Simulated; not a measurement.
# Tm2Pt4, a composed functional +U: a self-consistent calculation at fixed positions

Program: an electronic-structure code (development build), plane waves with its own PAW datasets. The cell is strained, with displaced atoms. It was generated, and needn't be a real material.

## Input

Lengths are in Å, energies in eV and positions fractional. Keys for the starting density, mixing and convergence are left out.

```yaml
crystal:
  lattice:
    - [0.02263, 3.724185, 3.714542]
    - [3.770544, 0.016936, 3.720237]
    - [3.812431, 3.771767, -0.024952]
  atoms:
    - { symbol: Tm, position: [0.022734, 0.955068, 0.980133] }
    - { symbol: Tm, position: [0.270159, 0.246565, 0.236453] }
    - { symbol: Pt, position: [0.621038, 0.667038, 0.566487] }
    - { symbol: Pt, position: [0.056994, 0.614533, 0.627399] }
    - { symbol: Pt, position: [0.607232, 0.661951, 0.127668] }
    - { symbol: Pt, position: [0.586461, 0.156838, 0.578796] }
kpoints:
  mp_grid: { grid: [4, 4, 4], shift: [0.0, 0.0, 0.0] }
magnetization:
  spin_polarized: false
scf:
  occupations: { method: tetrahedron }
  lower_state_search: "off"
hamiltonian:
  pseudopotentials: { kind: paw }
  xc: { exchange: r2scan, correlation: pbe }
  hubbard:
    projectors: all-electron-ortho-atomic
    sites: [{ species: Pt, l: d, u_eff: 2.89 }]
basis:
  ecutwfc: 500
```

## Result

- Free energy: -75978.1682 eV per cell, -12663.0280 eV per atom (its zero depends on the PAW datasets)
- Valence electrons: 118
- k-points at the start of the run: 36
- Spin: not polarised

Electrons near each atom are the smooth valence density's integral over a sphere (radii in Å: Tm 1.40, Pt 1.40). The spheres may overlap, only waves up to 11 Å⁻¹ are summed, and the values aren't ionic charges.

| Atom | Electrons |
|---|---|
| Tm 1 | 20.97 |
| Tm 2 | 20.98 |
| Pt 3 | 17.58 |
| Pt 4 | 17.46 |
| Pt 5 | 17.44 |
| Pt 6 | 17.38 |

Eigenvalues of the Hubbard occupation matrices (for one spin):

- Pt 3 5d: 0.87 0.89 0.90 0.94 0.94
- Pt 4 5d: 0.88 0.89 0.91 0.94 0.94
- Pt 5 5d: 0.88 0.90 0.91 0.94 0.94
- Pt 6 5d: 0.88 0.89 0.91 0.94 0.94

Long-wave Fourier components of the smooth valence density, as its integral over the cell times exp(-iG·r), in electrons:

| h k l | d, Å | Re | Im |
|---|---|---|---|
| 0 0 1 | 4.374 | -5.20 | -3.90 |
| 1 1 1 | 4.335 | 5.34 | 0.09 |
| 0 1 0 | 4.309 | 1.16 | 8.26 |
| 1 0 0 | 4.300 | -3.96 | -0.42 |
| 0 1 1 | 3.780 | 2.72 | 4.79 |
| 1 0 1 | 3.739 | 5.17 | 2.09 |
| 1 1 0 | 3.730 | -11.4 | 3.24 |
| 1 1 2 | 2.681 | 26.6 | 13.4 |
| 1 0 -1 | 2.662 | 28.8 | -16.0 |
| 0 1 -1 | 2.651 | 28.4 | 3.14 |
| 1 2 1 | 2.648 | 25.1 | 9.14 |
| 1 -1 0 | 2.636 | 28.1 | -9.71 |
| 2 1 1 | 2.630 | 30.9 | -4.46 |
| 0 1 2 | 2.290 | 20.6 | 29.7 |

This state isn't known to be the ground state.
